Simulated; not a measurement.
# Br12C4H4, r2SCAN: a self-consistent calculation at fixed positions

Program: an electronic-structure code (development build), plane waves with its own PAW datasets. The cell is strained, with displaced atoms. It was generated, and needn't be a real material.

## Input

Lengths are in Å, energies in eV and positions fractional. Keys for the starting density, mixing and convergence are left out.

```yaml
crystal:
  lattice:
    - [6.291492, 0.01403, -7.22558]
    - [-3.023638, 5.253983, 0.097055]
    - [6.036745, 0.120887, 7.000724]
  atoms:
    - { symbol: Br, position: [0.344297, 0.639819, 0.353823] }
    - { symbol: Br, position: [0.845738, 0.615479, 0.845114] }
    - { symbol: Br, position: [0.280682, 0.693691, 0.790675] }
    - { symbol: Br, position: [0.774141, 0.685568, 0.268106] }
    - { symbol: Br, position: [0.18741, 0.058814, 0.185904] }
    - { symbol: Br, position: [0.686455, 0.061735, 0.679226] }
    - { symbol: Br, position: [0.406884, 0.362393, 0.902376] }
    - { symbol: Br, position: [0.900442, 0.370808, 0.406798] }
    - { symbol: Br, position: [0.470537, 0.306134, 0.478998] }
    - { symbol: Br, position: [0.977717, 0.299105, 0.971211] }
    - { symbol: Br, position: [0.058093, 0.936192, 0.562188] }
    - { symbol: Br, position: [0.575092, 0.943339, 0.070764] }
    - { symbol: C, position: [0.296746, 0.337716, 0.378019] }
    - { symbol: C, position: [0.794036, 0.322912, 0.87995] }
    - { symbol: C, position: [0.380112, 0.6645, 0.954728] }
    - { symbol: C, position: [0.871147, 0.657307, 0.446228] }
    - { symbol: H, position: [0.218954, 0.344764, 0.457568] }
    - { symbol: H, position: [0.721768, 0.326427, 0.941167] }
    - { symbol: H, position: [0.292849, 0.660585, 0.037462] }
    - { symbol: H, position: [0.804381, 0.658986, 0.525742] }
kpoints:
  mp_grid: { grid: [2, 4, 2], shift: [0.5, 0.0, 0.5] }
magnetization:
  spin_polarized: false
scf:
  occupations: { method: methfessel_paxton, width: 0.03 }
  lower_state_search: "off"
hamiltonian:
  pseudopotentials: { kind: paw }
  xc: r2scan
basis:
  ecutwfc: 500
```

## Result

- Free energy: -34581.9428 eV per cell, -1729.0971 eV per atom (its zero depends on the PAW datasets)
- Energy extrapolated to zero smearing: -34581.9428 eV per cell
- Valence electrons: 104
- k-points at the start of the run: 8
- Spin: not polarised

Electrons near each atom are the smooth valence density's integral over a sphere (radii in Å: Br 1.40, C 1.06, H 0.66). The spheres may overlap, only waves up to 11 Å⁻¹ are summed, and the values aren't ionic charges.

| Atom | Electrons |
|---|---|
| Br 1 | 6.34 |
| Br 2 | 6.37 |
| Br 3 | 6.44 |
| Br 4 | 6.29 |
| Br 5 | 6.25 |
| Br 6 | 6.26 |
| Br 7 | 6.29 |
| Br 8 | 6.40 |
| Br 9 | 6.25 |
| Br 10 | 6.22 |
| Br 11 | 6.28 |
| Br 12 | 6.22 |
| C 13 | 4.23 |
| C 14 | 4.39 |
| C 15 | 4.22 |
| C 16 | 4.40 |
| H 17 | 0.84 |
| H 18 | 1.07 |
| H 19 | 0.75 |
| H 20 | 0.95 |

Long-wave Fourier components of the smooth valence density, as its integral over the cell times exp(-iG·r), in electrons:

| h k l | d, Å | Re | Im |
|---|---|---|---|
| 1 0 0 | 8.675 | -0.20 | 0.70 |
| 0 0 1 | 8.479 | 0.12 | -0.14 |
| 1 0 -1 | 7.109 | -0.13 | 0.21 |
| 1 -1 0 | 5.639 | -0.55 | -0.07 |
| 0 1 -1 | 5.512 | -0.98 | 0.26 |
| 1 0 1 | 5.375 | -9.33 | -0.17 |
| 0 1 0 | 5.286 | -10.3 | -0.65 |
| 1 -1 1 | 5.271 | -9.95 | 0.38 |
| 2 0 -1 | 4.375 | 0.21 | -1.89 |
| 2 0 0 | 4.337 | -7.77 | 19.0 |
| 2 -1 0 | 4.316 | 7.02 | -18.8 |
| 1 0 -2 | 4.299 | -1.26 | -0.79 |
| 1 -1 -1 | 4.274 | -6.53 | 19.0 |
| 0 0 2 | 4.239 | 8.16 | 18.7 |

This state isn't known to be the ground state.
